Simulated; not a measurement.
# Zn2F4Cl, r2SCAN: a self-consistent calculation at fixed positions

Program: an electronic-structure code (development build), plane waves with its own PAW datasets. The cell is a crystal's, with a point defect. It was generated, and needn't be a real material.

## Input

Lengths are in Å, energies in eV and positions fractional. Keys for the starting density, mixing and convergence are left out.

```yaml
crystal:
  lattice:
    - [5.276208, 0.032083, -0.021089]
    - [0.032083, 5.129422, -0.03958]
    - [-0.014049, -0.026368, 3.451729]
  atoms:
    - { symbol: Zn, position: [0.011462, 0.985725, 0.971391] }
    - { symbol: Zn, position: [0.502956, 0.511649, 0.531119] }
    - { symbol: F, position: [0.315971, 0.317673, 0.036423] }
    - { symbol: F, position: [0.194856, 0.849004, 0.518336] }
    - { symbol: F, position: [0.717542, 0.679737, 0.953839] }
    - { symbol: F, position: [0.848594, 0.15634, 0.460301] }
    - { symbol: Cl, position: [0.010043, 0.548348, 0.270732] }
kpoints:
  mp_grid: { grid: [4, 4, 5], shift: [0.5, 0.5, 0.0] }
magnetization:
  spin_polarized: false
scf:
  occupations: { method: fermi_dirac }
  lower_state_search: "off"
hamiltonian:
  pseudopotentials: { kind: paw }
  xc: r2scan
basis:
  ecutwfc: 500
```

## Result

- Free energy: -10970.6401 eV per cell, -1567.2343 eV per atom (its zero depends on the PAW datasets)
- Energy extrapolated to zero smearing: -10970.5558 eV per cell
- Valence electrons: 59
- k-points at the start of the run: 40
- Spin: not polarised

Electrons near each atom are the smooth valence density's integral over a sphere (radii in Å: Zn 1.40, F 0.96, Cl 1.28). The spheres may overlap, only waves up to 11 Å⁻¹ are summed, and the values aren't ionic charges.

| Atom | Electrons |
|---|---|
| Zn 1 | 11.14 |
| Zn 2 | 10.78 |
| F 3 | 6.69 |
| F 4 | 6.74 |
| F 5 | 6.72 |
| F 6 | 6.71 |
| Cl 7 | 6.34 |

Long-wave Fourier components of the smooth valence density, as its integral over the cell times exp(-iG·r), in electrons:

| h k l | d, Å | Re | Im |
|---|---|---|---|
| 1 0 0 | 5.276 | 7.61 | -1.29 |
| 0 1 0 | 5.129 | -3.25 | 3.09 |
| 1 1 0 | 3.700 | 17.0 | 0.02 |
| 1 -1 0 | 3.655 | 20.1 | -2.67 |
| 0 0 1 | 3.451 | -0.70 | -1.12 |
| 1 0 -1 | 2.899 | 8.71 | 3.96 |
| 0 1 -1 | 2.884 | 9.49 | -2.42 |
| 1 0 1 | 2.878 | 6.54 | -3.50 |
| 0 1 1 | 2.843 | 2.66 | 2.24 |
| 2 0 0 | 2.638 | 4.77 | 1.53 |
| 0 2 0 | 2.564 | 7.48 | -1.30 |
| 1 1 -1 | 2.545 | -19.0 | -1.17 |
| 1 -1 1 | 2.516 | 15.5 | 2.58 |
| 1 1 1 | 2.503 | -13.0 | 7.11 |

This state isn't known to be the ground state.
